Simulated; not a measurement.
# Ca2H2O8, BLYP: a self-consistent calculation at fixed positions

Program: an electronic-structure code (development build), plane waves with its own PAW datasets. The cell is a known structure type with other elements put in, at an estimated volume. It was generated, and needn't be a real material.

## Input

Lengths are in Å, energies in eV and positions fractional. Keys for the starting density, mixing and convergence are left out.

```yaml
crystal:
  lattice:
    - [0.0, 5.00653, 0.0]
    - [5.00653, 0.0, 0.0]
    - [2.503265, 2.503265, -5.430465]
  atoms:
    - { symbol: Ca, position: [0.875, 0.625, 0.75] }
    - { symbol: Ca, position: [0.125, 0.375, 0.25] }
    - { symbol: H, position: [0.375, 0.125, 0.75] }
    - { symbol: H, position: [0.625, 0.875, 0.25] }
    - { symbol: O, position: [0.2192, 0.3613, 0.5788] }
    - { symbol: O, position: [0.8613, 0.202, 0.0788] }
    - { symbol: O, position: [0.702, 0.0599, 0.5788] }
    - { symbol: O, position: [0.5599, 0.7192, 0.0788] }
    - { symbol: O, position: [0.7808, 0.6387, 0.4212] }
    - { symbol: O, position: [0.1387, 0.798, 0.9212] }
    - { symbol: O, position: [0.298, 0.9401, 0.4212] }
    - { symbol: O, position: [0.4401, 0.2808, 0.9212] }
kpoints:
  mp_grid: { grid: [4, 4, 4], shift: [0.0, 0.0, 0.0] }
magnetization:
  spin_polarized: false
scf:
  occupations: { method: fermi_dirac }
  lower_state_search: "off"
hamiltonian:
  pseudopotentials: { kind: paw }
  xc: blyp
basis:
  ecutwfc: 420
```

## Result

- Free energy: -8210.2637 eV per cell, -684.1886 eV per atom (its zero depends on the PAW datasets)
- Energy extrapolated to zero smearing: -8209.9320 eV per cell
- Valence electrons: 70
- k-points at the start of the run: 14
- Spin: not polarised

Electrons near each atom are the smooth valence density's integral over a sphere (radii in Å: Ca 1.40, H 0.66, O 0.95). The spheres may overlap, only waves up to 11 Å⁻¹ are summed, and the values aren't ionic charges.

| Atom | Electrons |
|---|---|
| Ca 1 | 8.70 |
| Ca 2 | 8.70 |
| H 3 | 0.39 |
| H 4 | 0.39 |
| O 5 | 5.29 |
| O 6 | 5.29 |
| O 7 | 5.29 |
| O 8 | 5.29 |
| O 9 | 5.29 |
| O 10 | 5.29 |
| O 11 | 5.29 |
| O 12 | 5.29 |

Long-wave Fourier components of the smooth valence density, as its integral over the cell times exp(-iG·r), in electrons:

| h k l | d, Å | Re | Im |
|---|---|---|---|
| 0 1 0 | 4.547 | -5.38 | 0.00 |
| 0 1 1 | 4.547 | -5.38 | 0.00 |
| 1 0 0 | 4.547 | 5.38 | 0.00 |
| 1 0 1 | 4.547 | -5.38 | 0.00 |
| 1 1 0 | 2.966 | -12.7 | 0.00 |
| 1 1 2 | 2.966 | 12.7 | 0.00 |
| 1 -1 1 | 2.966 | 12.7 | 0.00 |
| 1 -1 -1 | 2.966 | -12.7 | 0.00 |
| 0 1 2 | 2.934 | 1.19 | 0.00 |
| 0 1 -1 | 2.934 | 1.19 | 0.00 |
| 1 0 2 | 2.934 | -1.19 | 0.00 |
| 1 0 -1 | 2.934 | 1.19 | 0.00 |
| 0 0 2 | 2.715 | 6.58 | 0.00 |
| 0 2 1 | 2.503 | -9.36 | 0.00 |

This state isn't known to be the ground state.
